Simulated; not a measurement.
# Nd2Rh4, a composed functional: a self-consistent calculation at fixed positions

Program: an electronic-structure code (development build), plane waves with its own PAW datasets. The cell is a known structure type with other elements put in, at an estimated volume. It was generated, and needn't be a real material.

## Input

Lengths are in Å, energies in eV and positions fractional. Keys for the starting density, mixing and convergence are left out.

```yaml
crystal:
  lattice:
    - [0.0, 3.803969, 3.803969]
    - [3.803969, 0.0, 3.803969]
    - [3.803969, 3.803969, 0.0]
  atoms:
    - { symbol: Nd, position: [0.0, 0.0, 0.0] }
    - { symbol: Nd, position: [0.25, 0.25, 0.25] }
    - { symbol: Rh, position: [0.625, 0.625, 0.625] }
    - { symbol: Rh, position: [0.125, 0.625, 0.625] }
    - { symbol: Rh, position: [0.625, 0.625, 0.125] }
    - { symbol: Rh, position: [0.625, 0.125, 0.625] }
kpoints:
  mp_grid: { grid: [3, 3, 3], shift: [0, 0, 0] }
magnetization:
  spin_polarized: false
scf:
  occupations: { method: fermi_dirac }
hamiltonian:
  pseudopotentials: { kind: paw }
  xc: { exchange: pbesol, correlation: pbesol, exx: { coeff: 0.193 } }
basis:
  ecutwfc: 420
```

## Result

The hybrid ran on the mesh above. Its free energy and density were then corrected to a 4×4×4 mesh, by adding the change that a PBEsol run showed between the two meshes.

- Free energy: -39926.8948 eV per cell, -6654.4825 eV per atom (its zero depends on the PAW datasets)
- Valence electrons: 96
- Spin: not polarised

Electrons near each atom are the smooth valence density's integral over a sphere (radii in Å: Nd 1.40, Rh 1.40). The spheres may overlap, only waves up to 11 Å⁻¹ are summed, and the values aren't ionic charges.

| Atom | Electrons |
|---|---|
| Nd 1 | 11.56 |
| Nd 2 | 11.56 |
| Rh 3 | 16.36 |
| Rh 4 | 16.37 |
| Rh 5 | 16.37 |
| Rh 6 | 16.37 |

Long-wave Fourier components of the smooth valence density, as the integral over the cell of the density times exp(-iG·r), in electrons:

| h k l | d, Å | Re | Im |
|---|---|---|---|
| 0 0 1 | 4.392 | -9.81 | 9.81 |
| 0 1 0 | 4.392 | -9.81 | 9.81 |
| 1 0 0 | 4.392 | -9.81 | 9.81 |
| 1 1 1 | 4.392 | -9.83 | -9.83 |
| 0 1 -1 | 2.690 | 11.0 | 0.00 |
| 1 0 -1 | 2.690 | 11.0 | 0.00 |
| 1 1 2 | 2.690 | 11.0 | 0.00 |
| 1 2 1 | 2.690 | 11.0 | 0.00 |
| 1 -1 0 | 2.690 | 11.0 | 0.00 |
| 2 1 1 | 2.690 | 11.0 | 0.00 |
| 0 1 2 | 2.294 | 15.7 | 15.7 |
| 0 2 1 | 2.294 | 15.7 | 15.7 |
| 1 0 2 | 2.294 | 15.7 | 15.7 |
| 1 1 -1 | 2.294 | 15.7 | -15.7 |

This state isn't known to be the ground state. Spin polarisation was switched off, and a magnetic state may lie much lower.
